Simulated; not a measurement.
# ReO6YBa2, a composed functional: a self-consistent calculation at fixed positions

Program: an electronic-structure code (development build), plane waves with its own PAW datasets. The cell is a known structure type with other elements put in, then strained and with its atoms displaced. It was generated, and needn't be a real material.

## Input

Lengths are in Å, energies in eV and positions fractional. Keys for the starting density, mixing and convergence are left out.

```yaml
crystal:
  lattice:
    - [-0.019801, 4.259627, 4.171942]
    - [4.153904, -0.04951, 4.201651]
    - [4.137431, 4.272864, -0.033037]
  atoms:
    - { symbol: Re, position: [0.992643, 0.016369, 0.006481] }
    - { symbol: O, position: [0.762349, 0.209235, 0.255372] }
    - { symbol: O, position: [0.239199, 0.762222, 0.251152] }
    - { symbol: O, position: [0.261566, 0.721844, 0.752068] }
    - { symbol: O, position: [0.771651, 0.239878, 0.750624] }
    - { symbol: O, position: [0.253076, 0.219587, 0.749327] }
    - { symbol: O, position: [0.78812, 0.745861, 0.21185] }
    - { symbol: "Y", position: [0.516783, 0.509105, 0.471062] }
    - { symbol: Ba, position: [0.273681, 0.224671, 0.235246] }
    - { symbol: Ba, position: [0.746309, 0.707365, 0.781962] }
kpoints:
  mp_grid: { grid: [2, 2, 2], shift: [0, 0, 0] }
magnetization:
  spin_polarized: false
scf:
  occupations: { method: fermi_dirac }
hamiltonian:
  pseudopotentials: { kind: paw }
  xc:
    exchange: pbe
    correlation: pbe
    exx: { coeff: 0.169, omega: 0.197 }
basis:
  ecutwfc: 420
```

## Result

The hybrid ran on the mesh above. Its free energy and density were then corrected to a 4×4×4 mesh, by adding the change that a PBE run showed between the two meshes.

- Free energy: -30038.2302 eV per cell, -3003.8230 eV per atom (its zero depends on the PAW datasets)
- Valence electrons: 82
- k-points at the start of the run: 8
- Spin: not polarised

Electrons near each atom are the smooth valence density's integral over a sphere (radii in Å: Re 1.40, O 0.95, Y 1.40, Ba 1.40). The spheres may overlap, only waves up to 11 Å⁻¹ are summed, and the values aren't ionic charges.

| Atom | Electrons |
|---|---|
| Re 1 | 14.03 |
| O 2 | 5.81 |
| O 3 | 5.70 |
| O 4 | 5.68 |
| O 5 | 5.68 |
| O 6 | 5.70 |
| O 7 | 5.74 |
| Y 8 | 9.37 |
| Ba 9 | 7.36 |
| Ba 10 | 7.36 |

Long-wave Fourier components of the smooth valence density, as its integral over the cell times exp(-iG·r), in electrons:

| h k l | d, Å | Re | Im |
|---|---|---|---|
| 0 1 0 | 4.904 | 4.85 | -0.53 |
| 0 0 1 | 4.878 | 6.63 | -1.71 |
| 1 0 0 | 4.859 | 4.80 | 1.11 |
| 1 1 1 | 4.829 | 4.76 | -1.01 |
| 1 0 1 | 4.290 | 17.3 | 1.23 |
| 1 1 0 | 4.203 | 17.6 | -2.14 |
| 0 1 1 | 4.155 | 17.2 | -2.11 |
| 0 1 -1 | 3.025 | 10.6 | 2.33 |
| 1 -1 0 | 2.998 | 10.9 | -0.18 |
| 2 1 1 | 2.981 | 11.1 | 0.72 |
| 1 1 2 | 2.972 | 10.4 | 1.83 |
| 1 0 -1 | 2.956 | 10.9 | 1.56 |
| 1 2 1 | 2.954 | 11.0 | -5.09 |
| 1 -1 1 | 2.591 | 2.54 | -0.22 |

This state isn't known to be the ground state.
